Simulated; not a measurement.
# Co2As2, PBE +U: a self-consistent calculation at fixed positions

Program: an electronic-structure code (development build), plane waves with its own PAW datasets. The cell is a known structure type with other elements put in, at an estimated volume. It was generated, and needn't be a real material.

## Input

Lengths are in Å, energies in eV and positions fractional. Keys for the starting density, mixing and convergence are left out.

```yaml
crystal:
  lattice:
    - [5.11305287, 2.55652644, 2.55652644]
    - [2.55652644, 5.11305287, 2.55652644]
    - [2.55652644, 2.55652644, 5.11305287]
  symmetry: { detect: false, time_reversal: true }
  atoms:
    - { symbol: Co, position: [0.0, 0.0, 0.0], spin: 4.0 }
    - { symbol: Co, position: [0.5, 0.5, 0.5], spin: 4.0 }
    - { symbol: As, position: [0.25, 0.25, 0.25] }
    - { symbol: As, position: [0.75, 0.75, 0.75] }
kpoints:
  mp_grid: { grid: [6, 6, 6], shift: [0.0, 0.0, 0.0] }
magnetization:
  spin_polarized: true
scf:
  occupations: { method: fermi_dirac, width: 0.0319 }
hamiltonian:
  pseudopotentials: { kind: paw }
  xc: pbe
  hubbard:
    projectors: all-electron-ortho-atomic
    sites: [{ species: Co, l: d, u_eff: 6.81 }]
basis:
  ecutwfc: 420
```

## Result

- Free energy: -19958.0872 eV per cell, -4989.5218 eV per atom (its zero depends on the PAW datasets)
- Energy extrapolated to zero smearing: -19958.0844 eV per cell
- Valence electrons: 64
- k-points at the start of the run: 112
- Spin: collinear
- Total spin moment of the cell: about 3.7 μB

Electrons near each atom are the smooth valence density's integral over a sphere (radii in Å: Co 1.39, As 1.40). The spheres may overlap, only waves up to 11 Å⁻¹ are summed, and the values aren't ionic charges. The spin moments are the program's own, from other spheres that don't overlap.

| Atom | Electrons | Spin moment, μB |
|---|---|---|
| Co 1 | 16.47 | 1.96 |
| Co 2 | 16.47 | 1.96 |
| As 3 | 14.13 | -0.11 |
| As 4 | 14.13 | -0.11 |

Long-wave Fourier components of the smooth valence density, as the integral over the cell of the density times exp(-iG·r), in electrons:

| h k l | d, Å | Re | Im |
|---|---|---|---|
| 2 2 2 | 2.952 | 5.11 | 0.00 |
| 0 1 1 | 2.952 | 5.12 | 0.00 |
| 1 0 1 | 2.952 | 5.12 | 0.00 |
| 1 1 0 | 2.952 | 5.11 | 0.00 |
| 1 1 2 | 2.557 | 40.8 | 0.00 |
| 1 2 1 | 2.557 | 40.7 | 0.00 |
| 2 1 1 | 2.557 | 40.7 | 0.00 |
| 2 3 2 | 1.968 | -0.08 | 0.00 |
| 3 2 2 | 1.968 | 0.08 | 0.00 |
| 2 3 3 | 1.808 | 30.4 | 0.00 |
| 3 2 3 | 1.808 | 30.4 | 0.00 |
| 3 3 2 | 1.808 | 30.4 | 0.00 |
| 0 1 -1 | 1.808 | 30.4 | 0.00 |
| 1 0 -1 | 1.808 | 30.4 | 0.00 |

This state isn't known to be the ground state.
